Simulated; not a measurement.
# Ta2S4Sn2, PBE: a self-consistent calculation at fixed positions

Program: an electronic-structure code (development build), plane waves with its own PAW datasets. The cell matches entry 1537225 of the Crystallography Open Database, at 0.995 times its volume per atom.

## Input

Lengths are in Å, energies in eV and positions fractional. Keys for the starting density, mixing and convergence are left out.

```yaml
crystal:
  lattice:
    - [1.649999, 2.857878, 0.0]
    - [-1.649999, 2.857878, 0.0]
    - [0.0, 0.0, 17.404425]
  atoms:
    - { symbol: Ta, position: [0.3333, 0.3334, 0.25] }
    - { symbol: Ta, position: [0.6666, 0.6667, 0.75] }
    - { symbol: S, position: [0.0, 0.0, 0.1606] }
    - { symbol: S, position: [0.0, 0.0, 0.6606] }
    - { symbol: S, position: [0.0, 0.0, 0.3394] }
    - { symbol: S, position: [0.0, 0.0, 0.8394] }
    - { symbol: Sn, position: [0.0, 0.0, 0.0] }
    - { symbol: Sn, position: [0.0, 0.0, 0.5] }
kpoints:
  mp_grid: { grid: [6, 6, 1], shift: [0.0, 0.0, 0.0] }
magnetization:
  spin_polarized: false
scf:
  occupations: { method: fermi_dirac }
  lower_state_search: "off"
hamiltonian:
  pseudopotentials: { kind: paw }
  xc: pbe
basis:
  ecutwfc: 420
```

## Result

- Free energy: -35528.1557 eV per cell, -4441.0195 eV per atom (its zero depends on the PAW datasets)
- Energy extrapolated to zero smearing: -35528.1125 eV per cell
- Valence electrons: 78
- k-points at the start of the run: 13
- Spin: not polarised

Electrons near each atom are the smooth valence density's integral over a sphere (radii in Å: Ta 1.40, S 1.32, Sn 1.40). The spheres may overlap, only waves up to 11 Å⁻¹ are summed, and the values aren't ionic charges.

| Atom | Electrons |
|---|---|
| Ta 1 | 11.42 |
| Ta 2 | 11.42 |
| S 3 | 5.57 |
| S 4 | 5.57 |
| S 5 | 5.57 |
| S 6 | 5.57 |
| Sn 7 | 12.10 |
| Sn 8 | 12.10 |

Long-wave Fourier components of the smooth valence density, as its integral over the cell times exp(-iG·r), in electrons:

| h k l | d, Å | Re | Im |
|---|---|---|---|
| 0 0 2 | 8.702 | -7.30 | 0.00 |
| 0 0 4 | 4.351 | 29.0 | 0.00 |
| 0 0 6 | 2.901 | 13.1 | 0.00 |
| 0 1 0 | 2.858 | 18.9 | 0.00 |
| 1 0 0 | 2.858 | 18.9 | 0.00 |
| 1 1 0 | 2.858 | 18.9 | 0.00 |
| 0 1 1 | 2.820 | -10.5 | 0.00 |
| 0 1 -1 | 2.820 | 10.5 | 0.00 |
| 1 0 1 | 2.820 | -10.5 | 0.00 |
| 1 0 -1 | 2.820 | 10.5 | 0.00 |
| 1 1 1 | 2.820 | 10.5 | 0.00 |
| 1 1 -1 | 2.820 | -10.5 | 0.00 |
| 0 1 2 | 2.715 | 16.8 | 0.00 |
| 0 1 -2 | 2.715 | 16.8 | 0.00 |

This state isn't known to be the ground state.
